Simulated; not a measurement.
# O7H4Te, PBE: a self-consistent calculation at fixed positions

Program: an electronic-structure code (development build), plane waves with its own PAW datasets. The cell is a known structure type with other elements put in, at an estimated volume. It was generated, and needn't be a real material.

## Input

Lengths are in Å, energies in eV and positions fractional. Keys for the starting density, mixing and convergence are left out.

```yaml
crystal:
  lattice:
    - [0.0, 3.76008, 3.76008]
    - [3.76008, 0.0, 3.76008]
    - [3.76008, 3.76008, 0.0]
  atoms:
    - { symbol: O, position: [0.75, 0.75, 0.75] }
    - { symbol: O, position: [0.7468, 0.2532, 0.2532] }
    - { symbol: O, position: [0.7468, 0.2532, 0.7468] }
    - { symbol: O, position: [0.2532, 0.7468, 0.7468] }
    - { symbol: O, position: [0.2532, 0.7468, 0.2532] }
    - { symbol: O, position: [0.7468, 0.7468, 0.2532] }
    - { symbol: O, position: [0.2532, 0.2532, 0.7468] }
    - { symbol: H, position: [0.627, 0.627, 0.627] }
    - { symbol: H, position: [0.119, 0.627, 0.627] }
    - { symbol: H, position: [0.627, 0.627, 0.119] }
    - { symbol: H, position: [0.627, 0.119, 0.627] }
    - { symbol: Te, position: [0.0, 0.0, 0.0] }
kpoints:
  mp_grid: { grid: [4, 4, 4], shift: [0.0, 0.0, 0.0] }
magnetization:
  spin_polarized: false
scf:
  occupations: { method: fermi_dirac }
  lower_state_search: "off"
hamiltonian:
  pseudopotentials: { kind: paw }
  xc: pbe
total_charge: -1
basis:
  ecutwfc: 420
```

## Result

- Free energy: -10991.6063 eV per cell, -915.9672 eV per atom (its zero depends on the PAW datasets)
- Energy extrapolated to zero smearing: -10991.4605 eV per cell
- Valence electrons: 63
- k-points at the start of the run: 8
- Spin: not polarised

Electrons near each atom are the smooth valence density's integral over a sphere (radii in Å: O 0.95, H 0.66, Te 1.40). The spheres may overlap, only waves up to 11 Å⁻¹ are summed, and the values aren't ionic charges.

| Atom | Electrons |
|---|---|
| O 1 | 5.44 |
| O 2 | 5.64 |
| O 3 | 5.64 |
| O 4 | 5.64 |
| O 5 | 5.64 |
| O 6 | 5.64 |
| O 7 | 5.64 |
| H 8 | 0.44 |
| H 9 | 0.44 |
| H 10 | 0.44 |
| H 11 | 0.44 |
| Te 12 | 15.63 |

Long-wave Fourier components of the smooth valence density, as its integral over the cell times exp(-iG·r), in electrons:

| h k l | d, Å | Re | Im |
|---|---|---|---|
| 0 0 1 | 4.342 | 10.1 | 6.13 |
| 0 1 0 | 4.342 | 10.1 | 6.13 |
| 1 0 0 | 4.342 | 10.1 | 6.13 |
| 1 1 1 | 4.342 | 10.1 | -6.13 |
| 0 1 1 | 3.760 | 15.6 | 0.00 |
| 1 0 1 | 3.760 | 15.6 | 0.00 |
| 1 1 0 | 3.760 | 15.6 | 0.00 |
| 0 1 -1 | 2.659 | 4.08 | 0.00 |
| 1 0 -1 | 2.659 | 4.08 | 0.00 |
| 1 1 2 | 2.659 | 4.08 | 0.00 |
| 1 2 1 | 2.659 | 4.08 | 0.00 |
| 1 -1 0 | 2.659 | 4.08 | 0.00 |
| 2 1 1 | 2.659 | 4.08 | 0.00 |
| 0 2 1 | 2.267 | 7.68 | -3.04 |

This state isn't known to be the ground state.
